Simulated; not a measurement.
# Se4Sb2Tl2, a composed functional: a self-consistent calculation at fixed positions

Program: an electronic-structure code (development build), plane waves with its own PAW datasets. The cell is strained, with displaced atoms. It was generated, and needn't be a real material.

## Input

Lengths are in Å, energies in eV and positions fractional. Keys for the starting density, mixing and convergence are left out.

```yaml
crystal:
  lattice:
    - [4.120251, -0.002364, -0.066584]
    - [-0.002545, 4.445365, 0.078122]
    - [-0.191149, 0.208326, 11.88119]
  atoms:
    - { symbol: Se, position: [0.993993, 0.503583, 0.27136] }
    - { symbol: Se, position: [0.47953, 0.495804, 0.769401] }
    - { symbol: Se, position: [0.008328, 0.517235, 0.722253] }
    - { symbol: Se, position: [0.516224, 0.501866, 0.228393] }
    - { symbol: Sb, position: [0.011602, 0.00687, 0.998605] }
    - { symbol: Sb, position: [0.492524, 0.993755, 0.497905] }
    - { symbol: Tl, position: [0.488442, 0.501206, 0.001947] }
    - { symbol: Tl, position: [0.996163, 0.500378, 0.501917] }
kpoints:
  mp_grid: { grid: [5, 4, 2], shift: [0.5, 0.5, 0.0] }
magnetization:
  spin_polarized: false
scf:
  occupations: { method: fermi_dirac }
  lower_state_search: "off"
hamiltonian:
  pseudopotentials: { kind: paw }
  xc: { exchange: rpw86, correlation: pbe }
basis:
  ecutwfc: 420
```

## Result

- Free energy: -58125.4089 eV per cell, -7265.6761 eV per atom (its zero depends on the PAW datasets)
- Energy extrapolated to zero smearing: -58125.3061 eV per cell
- Valence electrons: 120
- k-points at the start of the run: 20
- Spin: not polarised

Electrons near each atom are the smooth valence density's integral over a sphere (radii in Å: Se 1.40, Sb 1.40, Tl 1.40). The spheres may overlap, only waves up to 11 Å⁻¹ are summed, and the values aren't ionic charges.

| Atom | Electrons |
|---|---|
| Se 1 | 15.63 |
| Se 2 | 15.61 |
| Se 3 | 15.64 |
| Se 4 | 15.64 |
| Sb 5 | 13.00 |
| Sb 6 | 13.01 |
| Tl 7 | 11.39 |
| Tl 8 | 11.41 |

Long-wave Fourier components of the smooth valence density, as its integral over the cell times exp(-iG·r), in electrons:

| h k l | d, Å | Re | Im |
|---|---|---|---|
| 0 0 1 | 11.871 | -0.78 | -0.13 |
| 0 0 2 | 5.936 | -7.64 | -1.42 |
| 0 1 0 | 4.443 | -48.4 | 1.57 |
| 0 1 1 | 4.210 | 0.05 | -1.08 |
| 1 0 0 | 4.119 | 0.14 | -2.28 |
| 0 1 -1 | 4.114 | 1.21 | -1.24 |
| 0 0 3 | 3.957 | 1.73 | 0.32 |
| 1 0 -1 | 3.930 | -7.04 | -1.46 |
| 1 0 1 | 3.853 | 0.88 | -0.72 |
| 0 1 2 | 3.619 | 50.5 | 0.79 |
| 0 1 -2 | 3.499 | 48.7 | -3.27 |
| 1 0 -2 | 3.436 | -0.14 | -0.45 |
| 1 0 2 | 3.334 | 0.59 | -1.73 |
| 1 -1 0 | 3.021 | -0.09 | -1.09 |

This state isn't known to be the ground state.
